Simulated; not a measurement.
# Ag3Ca3S3, r2SCAN: a self-consistent calculation at fixed positions

Program: an electronic-structure code (development build), plane waves with its own PAW datasets. The cell is a known structure type with other elements put in, then strained and with its atoms displaced. It was generated, and needn't be a real material.

## Input

Lengths are in Å, energies in eV and positions fractional. Keys for the starting density, mixing and convergence are left out.

```yaml
crystal:
  lattice:
    - [7.390853, -0.063165, 0.000127]
    - [-3.750129, 6.440613, 0.002682]
    - [7.5e-05, 0.001879, 4.406624]
  atoms:
    - { symbol: Ag, position: [0.231611, 0.00418, 0.980932] }
    - { symbol: Ag, position: [0.747023, 0.723829, 0.979654] }
    - { symbol: Ag, position: [0.016553, 0.283408, 0.000713] }
    - { symbol: Ca, position: [0.592357, 0.982324, 0.517002] }
    - { symbol: Ca, position: [0.41772, 0.410383, 0.491659] }
    - { symbol: Ca, position: [0.970266, 0.569807, 0.521036] }
    - { symbol: S, position: [0.31852, 0.670526, 0.988389] }
    - { symbol: S, position: [0.671619, 0.3581, 0.009112] }
    - { symbol: S, position: [0.019282, 0.014431, 0.513759] }
kpoints:
  mp_grid: { grid: [3, 3, 4], shift: [0.5, 0.5, 0.5] }
magnetization:
  spin_polarized: false
scf:
  occupations: { method: fermi_dirac }
  lower_state_search: "off"
hamiltonian:
  pseudopotentials: { kind: paw }
  xc: r2scan
basis:
  ecutwfc: 500
```

## Result

- Free energy: -31001.3157 eV per cell, -3444.5906 eV per atom (its zero depends on the PAW datasets)
- Energy extrapolated to zero smearing: -31001.2218 eV per cell
- Valence electrons: 105
- k-points at the start of the run: 18
- Spin: not polarised

Electrons near each atom are the smooth valence density's integral over a sphere (radii in Å: Ag 1.40, Ca 1.40, S 1.32). The spheres may overlap, only waves up to 11 Å⁻¹ are summed, and the values aren't ionic charges.

| Atom | Electrons |
|---|---|
| Ag 1 | 17.99 |
| Ag 2 | 18.06 |
| Ag 3 | 18.02 |
| Ca 4 | 8.31 |
| Ca 5 | 8.36 |
| Ca 6 | 8.37 |
| S 7 | 5.26 |
| S 8 | 5.32 |
| S 9 | 5.22 |

Long-wave Fourier components of the smooth valence density, as its integral over the cell times exp(-iG·r), in electrons:

| h k l | d, Å | Re | Im |
|---|---|---|---|
| 1 -1 0 | 6.450 | 12.9 | -3.10 |
| 0 1 0 | 6.408 | 3.92 | -0.22 |
| 1 0 0 | 6.355 | 13.3 | -0.38 |
| 0 0 1 | 4.407 | 29.3 | 5.55 |
| 1 -2 0 | 3.726 | -11.9 | -16.6 |
| 2 -1 0 | 3.695 | -10.1 | 11.7 |
| 1 1 0 | 3.672 | -15.9 | -21.6 |
| 1 -1 -1 | 3.639 | 9.44 | -2.95 |
| 1 -1 1 | 3.638 | 12.8 | -1.52 |
| 0 1 1 | 3.632 | 3.58 | 2.20 |
| 0 1 -1 | 3.630 | 9.20 | -1.61 |
| 1 0 1 | 3.622 | 13.2 | -1.67 |
| 1 0 -1 | 3.620 | 13.9 | -3.49 |
| 2 -2 0 | 3.225 | -4.18 | -12.0 |

This state isn't known to be the ground state.
